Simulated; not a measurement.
# Cs2Ga14, r2SCAN: a self-consistent calculation at fixed positions

Program: an electronic-structure code (development build), plane waves with its own PAW datasets. The cell is a known structure type with other elements put in, then strained and with its atoms displaced. It was generated, and needn't be a real material.

## Input

Lengths are in Å, energies in eV and positions fractional. Keys for the starting density, mixing and convergence are left out.

```yaml
crystal:
  lattice:
    - [6.767162, -0.030292, 0.012631]
    - [-3.409815, 5.899577, 0.022308]
    - [-3.374107, 2.02429, 9.789123]
  atoms:
    - { symbol: Cs, position: [0.1712, 0.795997, 0.586746] }
    - { symbol: Cs, position: [0.813103, 0.19274, 0.423191] }
    - { symbol: Ga, position: [0.179473, 0.802127, 0.956939] }
    - { symbol: Ga, position: [0.175165, 0.389386, 0.934245] }
    - { symbol: Ga, position: [0.564509, 0.763599, 0.988642] }
    - { symbol: Ga, position: [0.866438, 0.221555, 0.042496] }
    - { symbol: Ga, position: [0.424542, 0.146934, 0.071025] }
    - { symbol: Ga, position: [0.809819, 0.570379, 0.051131] }
    - { symbol: Ga, position: [0.429501, 0.539482, 0.401964] }
    - { symbol: Ga, position: [0.528937, 0.434911, 0.655432] }
    - { symbol: Ga, position: [0.231552, 0.765159, 0.211933] }
    - { symbol: Ga, position: [0.236612, 0.240353, 0.223219] }
    - { symbol: Ga, position: [0.713884, 0.722048, 0.222241] }
    - { symbol: Ga, position: [0.794935, 0.223255, 0.767075] }
    - { symbol: Ga, position: [0.184722, 0.231548, 0.775143] }
    - { symbol: Ga, position: [0.767015, 0.753085, 0.766706] }
kpoints:
  mp_grid: { grid: [3, 3, 2], shift: [0.5, 0.5, 0.0] }
magnetization:
  spin_polarized: false
scf:
  occupations: { method: fermi_dirac }
  lower_state_search: "off"
hamiltonian:
  pseudopotentials: { kind: paw }
  xc: r2scan
basis:
  ecutwfc: 500
```

## Result

- Free energy: -64435.4223 eV per cell, -4027.2139 eV per atom (its zero depends on the PAW datasets)
- Energy extrapolated to zero smearing: -64435.3763 eV per cell
- Valence electrons: 200
- k-points at the start of the run: 10
- Spin: not polarised

Electrons near each atom are the smooth valence density's integral over a sphere (radii in Å: Cs 1.40, Ga 1.40). The spheres may overlap, only waves up to 11 Å⁻¹ are summed, and the values aren't ionic charges.

| Atom | Electrons |
|---|---|
| Cs 1 | 6.68 |
| Cs 2 | 6.69 |
| Ga 3 | 12.08 |
| Ga 4 | 12.33 |
| Ga 5 | 12.15 |
| Ga 6 | 12.09 |
| Ga 7 | 12.05 |
| Ga 8 | 12.17 |
| Ga 9 | 11.95 |
| Ga 10 | 12.12 |
| Ga 11 | 12.04 |
| Ga 12 | 11.84 |
| Ga 13 | 11.91 |
| Ga 14 | 11.99 |
| Ga 15 | 12.10 |
| Ga 16 | 11.89 |

Long-wave Fourier components of the smooth valence density, as its integral over the cell times exp(-iG·r), in electrons:

| h k l | d, Å | Re | Im |
|---|---|---|---|
| 0 0 1 | 9.786 | 51.8 | 0.60 |
| 1 -1 -1 | 5.776 | -7.40 | -5.24 |
| 0 1 0 | 5.758 | -20.1 | -2.19 |
| 1 0 0 | 5.740 | -6.33 | -4.42 |
| 0 1 1 | 5.480 | 22.4 | 0.47 |
| 1 -1 0 | 5.463 | 23.0 | 6.93 |
| 1 0 -1 | 5.414 | 24.9 | -10.5 |
| 0 0 2 | 4.893 | -4.43 | -10.1 |
| 1 -1 -2 | 4.597 | 2.47 | -0.98 |
| 1 0 1 | 4.590 | 0.08 | 8.74 |
| 0 1 -1 | 4.569 | -8.47 | 3.21 |
| 0 1 2 | 4.177 | -5.96 | 2.44 |
| 1 -1 1 | 4.155 | -16.3 | 3.40 |
| 1 0 -2 | 4.125 | -14.0 | -9.92 |

This state isn't known to be the ground state.
